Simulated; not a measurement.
# S8Mo6Yb, r2SCAN: a self-consistent calculation at fixed positions

Program: an electronic-structure code (development build), plane waves with its own PAW datasets. The cell is disordered. It was generated, and needn't be a real material.

## Input

Lengths are in Å, energies in eV and positions fractional. Keys for the starting density, mixing and convergence are left out.

```yaml
crystal:
  lattice:
    - [6.647668, 0.419479, 0.848469]
    - [0.692636, 7.358735, 0.344808]
    - [-0.201732, -0.763538, 6.142495]
  atoms:
    - { symbol: S, position: [0.494937, 0.781944, 0.138342] }
    - { symbol: S, position: [0.100678, 0.874643, 0.005771] }
    - { symbol: S, position: [0.65668, 0.926294, 0.806842] }
    - { symbol: S, position: [0.456012, 0.289931, 0.830866] }
    - { symbol: S, position: [0.724686, 0.173298, 0.022587] }
    - { symbol: S, position: [0.023855, 0.849709, 0.640214] }
    - { symbol: S, position: [0.380061, 0.652155, 0.45507] }
    - { symbol: S, position: [0.02308, 0.150383, 0.80638] }
    - { symbol: Mo, position: [0.159413, 0.40692, 0.590375] }
    - { symbol: Mo, position: [0.58223, 0.30742, 0.413522] }
    - { symbol: Mo, position: [0.761683, 0.615545, 0.564522] }
    - { symbol: Mo, position: [0.228498, 0.183117, 0.156604] }
    - { symbol: Mo, position: [0.792604, 0.930553, 0.316574] }
    - { symbol: Mo, position: [0.360151, 0.009752, 0.552736] }
    - { symbol: Yb, position: [0.884064, 0.534422, 0.043775] }
kpoints:
  mp_grid: { grid: [3, 3, 3], shift: [0.0, 0.0, 0.0] }
magnetization:
  spin_polarized: false
scf:
  occupations: { method: fermi_dirac }
  lower_state_search: standard
hamiltonian:
  pseudopotentials: { kind: paw }
  xc: r2scan
basis:
  ecutwfc: 500
```

## Result

- Free energy: -50848.2632 eV per cell, -3389.8842 eV per atom (its zero depends on the PAW datasets)
- Energy extrapolated to zero smearing: -50847.9918 eV per cell
- Valence electrons: 156
- k-points at the start of the run: 14
- Spin: not polarised

Electrons near each atom are the smooth valence density's integral over a sphere (radii in Å: S 1.32, Mo 1.40, Yb 1.40). The spheres may overlap, only waves up to 11 Å⁻¹ are summed, and the values aren't ionic charges.

| Atom | Electrons |
|---|---|
| S 1 | 5.20 |
| S 2 | 5.33 |
| S 3 | 5.36 |
| S 4 | 5.35 |
| S 5 | 5.51 |
| S 6 | 5.36 |
| S 7 | 5.35 |
| S 8 | 5.51 |
| Mo 9 | 12.36 |
| Mo 10 | 12.38 |
| Mo 11 | 12.42 |
| Mo 12 | 12.22 |
| Mo 13 | 12.34 |
| Mo 14 | 12.33 |
| Yb 15 | 21.96 |

Long-wave Fourier components of the smooth valence density, as the integral over the cell of the density times exp(-iG·r), in electrons:

| h k l | d, Å | Re | Im |
|---|---|---|---|
| 0 1 0 | 7.270 | -3.42 | -6.71 |
| 1 0 0 | 6.594 | 7.10 | 12.4 |
| 0 0 1 | 6.143 | -9.34 | -6.68 |
| 1 1 0 | 5.354 | -34.1 | -5.24 |
| 0 1 -1 | 4.928 | -2.90 | 1.85 |
| 1 0 1 | 4.737 | 30.5 | 12.5 |
| 1 -1 0 | 4.520 | 5.54 | -22.5 |
| 0 1 1 | 4.487 | -5.81 | -4.34 |
| 1 0 -1 | 4.287 | 12.7 | 5.33 |
| 1 1 1 | 4.059 | -3.61 | -12.0 |
| 1 1 -1 | 4.014 | -6.71 | -9.37 |
| 1 -1 1 | 3.884 | -10.3 | -8.52 |
| 0 2 0 | 3.635 | 13.6 | -0.11 |
| 1 2 0 | 3.438 | 22.8 | 7.71 |

This state isn't known to be the ground state.
